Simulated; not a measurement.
# Cl6LiTe4, PBE: a self-consistent calculation at fixed positions

Program: an electronic-structure code (development build), plane waves with its own PAW datasets. The cell is a known structure type with other elements put in, then strained and with its atoms displaced. It was generated, and needn't be a real material.

## Input

Lengths are in Å, energies in eV and positions fractional. Keys for the starting density, mixing and convergence are left out.

```yaml
crystal:
  lattice:
    - [6.603473, -0.027821, 0.016585]
    - [0.582533, 6.533292, -0.041462]
    - [1.905269, 1.877563, 7.218119]
  atoms:
    - { symbol: Cl, position: [0.122817, 0.616155, 0.113802] }
    - { symbol: Cl, position: [0.877765, 0.361015, 0.884689] }
    - { symbol: Li, position: [0.990184, 0.985175, 0.019545] }
    - { symbol: Cl, position: [0.209129, 0.019549, 0.703204] }
    - { symbol: Cl, position: [0.771175, 0.97564, 0.309352] }
    - { symbol: Cl, position: [0.268268, 0.127638, 0.075537] }
    - { symbol: Cl, position: [0.699372, 0.887534, 0.912231] }
    - { symbol: Te, position: [0.522209, 0.419653, 0.279442] }
    - { symbol: Te, position: [0.474715, 0.578448, 0.712694] }
    - { symbol: Te, position: [0.279751, 0.671411, 0.446855] }
    - { symbol: Te, position: [0.707567, 0.320118, 0.545378] }
kpoints:
  mp_grid: { grid: [3, 3, 3], shift: [0.5, 0.0, 0.5] }
magnetization:
  spin_polarized: false
scf:
  occupations: { method: fermi_dirac }
  lower_state_search: "off"
hamiltonian:
  pseudopotentials: { kind: paw }
  xc: pbe
basis:
  ecutwfc: 420
```

## Result

- Free energy: -34603.7790 eV per cell, -3145.7981 eV per atom (its zero depends on the PAW datasets)
- Energy extrapolated to zero smearing: -34603.5817 eV per cell
- Valence electrons: 109
- k-points at the start of the run: 14
- Spin: not polarised

Electrons near each atom are the smooth valence density's integral over a sphere (radii in Å: Cl 1.28, Li 1.40, Te 1.40). The spheres may overlap, only waves up to 11 Å⁻¹ are summed, and the values aren't ionic charges.

| Atom | Electrons |
|---|---|
| Cl 1 | 6.09 |
| Cl 2 | 6.07 |
| Li 3 | 3.01 |
| Cl 4 | 6.08 |
| Cl 5 | 6.11 |
| Cl 6 | 6.03 |
| Cl 7 | 6.02 |
| Te 8 | 14.06 |
| Te 9 | 14.03 |
| Te 10 | 14.06 |
| Te 11 | 14.08 |

Long-wave Fourier components of the smooth valence density, as its integral over the cell times exp(-iG·r), in electrons:

| h k l | d, Å | Re | Im |
|---|---|---|---|
| 0 0 1 | 7.226 | -14.1 | -0.50 |
| 1 0 0 | 6.394 | -22.4 | -0.49 |
| 0 1 0 | 6.334 | -21.5 | -1.07 |
| 0 1 1 | 5.480 | 14.0 | 0.63 |
| 1 0 1 | 5.471 | 12.8 | -0.80 |
| 1 1 1 | 4.638 | -8.97 | -1.78 |
| 1 1 0 | 4.549 | 40.6 | 1.86 |
| 1 -1 0 | 4.452 | 1.30 | 1.46 |
| 1 0 -1 | 4.311 | 18.9 | -0.32 |
| 0 1 -1 | 4.270 | 16.4 | -1.54 |
| 1 -1 -1 | 3.806 | 15.1 | 0.46 |
| 1 -1 1 | 3.775 | 6.06 | 0.54 |
| 0 0 2 | 3.613 | -1.26 | 0.29 |
| 0 1 2 | 3.536 | 0.39 | 0.28 |

This state isn't known to be the ground state.
